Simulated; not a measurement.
# Zn2V2Cl6, a composed functional +U: a self-consistent calculation at fixed positions

Program: an electronic-structure code (development build), plane waves with its own PAW datasets. The cell is a known structure type with other elements put in, then strained and with its atoms displaced. It was generated, and needn't be a real material.

## Input

Lengths are in Å, energies in eV and positions fractional. Keys for the starting density, mixing and convergence are left out.

```yaml
crystal:
  lattice:
    - [3.166729, 5.800217, -0.054178]
    - [-3.358522, 5.910948, -0.035057]
    - [-0.016402, -0.044192, 5.792099]
  atoms:
    - { symbol: Zn, position: [0.351255, 0.367374, 0.724805] }
    - { symbol: Zn, position: [0.675504, 0.690985, 0.239555] }
    - { symbol: V, position: [0.005051, 0.994964, 0.949796] }
    - { symbol: V, position: [0.053747, 0.989528, 0.509318] }
    - { symbol: Cl, position: [0.160608, 0.689132, 0.321217] }
    - { symbol: Cl, position: [0.311453, 0.851644, 0.793254] }
    - { symbol: Cl, position: [0.158812, 0.134081, 0.241204] }
    - { symbol: Cl, position: [0.86062, 0.296087, 0.812972] }
    - { symbol: Cl, position: [0.661519, 0.15926, 0.257914] }
    - { symbol: Cl, position: [0.862477, 0.830984, 0.771707] }
kpoints:
  mp_grid: { grid: [3, 3, 3], shift: [0.5, 0.5, 0.5] }
magnetization:
  spin_polarized: false
scf:
  occupations: { method: fermi_dirac }
  lower_state_search: "off"
hamiltonian:
  pseudopotentials: { kind: paw }
  xc:
    exchange: { pbe: { weight: 1.0, kappa: 0.625, mu: 0.1905 } }
    correlation: pbe
  hubbard:
    projectors: all-electron-ortho-atomic
    sites: [{ species: V, l: d, u_eff: 3.4 }]
basis:
  ecutwfc: 420
```

## Result

- Free energy: -18837.2354 eV per cell, -1883.7235 eV per atom (its zero depends on the PAW datasets)
- Energy extrapolated to zero smearing: -18837.1997 eV per cell
- Valence electrons: 92
- k-points at the start of the run: 14
- Spin: not polarised

Electrons near each atom are the smooth valence density's integral over a sphere (radii in Å: Zn 1.40, V 1.40, Cl 1.28). The spheres may overlap, only waves up to 11 Å⁻¹ are summed, and the values aren't ionic charges.

| Atom | Electrons |
|---|---|
| Zn 1 | 10.84 |
| Zn 2 | 10.85 |
| V 3 | 13.64 |
| V 4 | 12.82 |
| Cl 5 | 6.35 |
| Cl 6 | 6.60 |
| Cl 7 | 6.36 |
| Cl 8 | 6.54 |
| Cl 9 | 6.18 |
| Cl 10 | 6.36 |

Eigenvalues of the Hubbard occupation matrices (for one spin):

- V 3 3d: 0.23 0.30 0.34 0.35 0.70
- V 4 3d: 0.11 0.19 0.26 0.42 0.92

Long-wave Fourier components of the smooth valence density, as its integral over the cell times exp(-iG·r), in electrons:

| h k l | d, Å | Re | Im |
|---|---|---|---|
| 1 1 0 | 5.853 | 21.4 | -0.38 |
| 0 0 1 | 5.792 | 0.52 | 3.66 |
| 0 1 0 | 5.780 | 20.8 | 3.40 |
| 1 0 0 | 5.618 | 18.8 | -4.41 |
| 1 1 -1 | 4.149 | 9.84 | -11.7 |
| 0 1 -1 | 4.096 | -7.00 | -1.22 |
| 0 1 1 | 4.087 | 10.4 | -0.34 |
| 1 1 1 | 4.085 | -10.3 | 4.60 |
| 1 0 -1 | 4.058 | -9.54 | 2.64 |
| 1 0 1 | 4.007 | 11.4 | 11.0 |
| 1 2 0 | 3.399 | 26.5 | -10.6 |
| 2 1 0 | 3.300 | 25.3 | -13.1 |
| 1 -1 0 | 3.261 | 27.0 | -3.81 |
| 1 2 -1 | 2.944 | -2.16 | -0.57 |

This state isn't known to be the ground state.
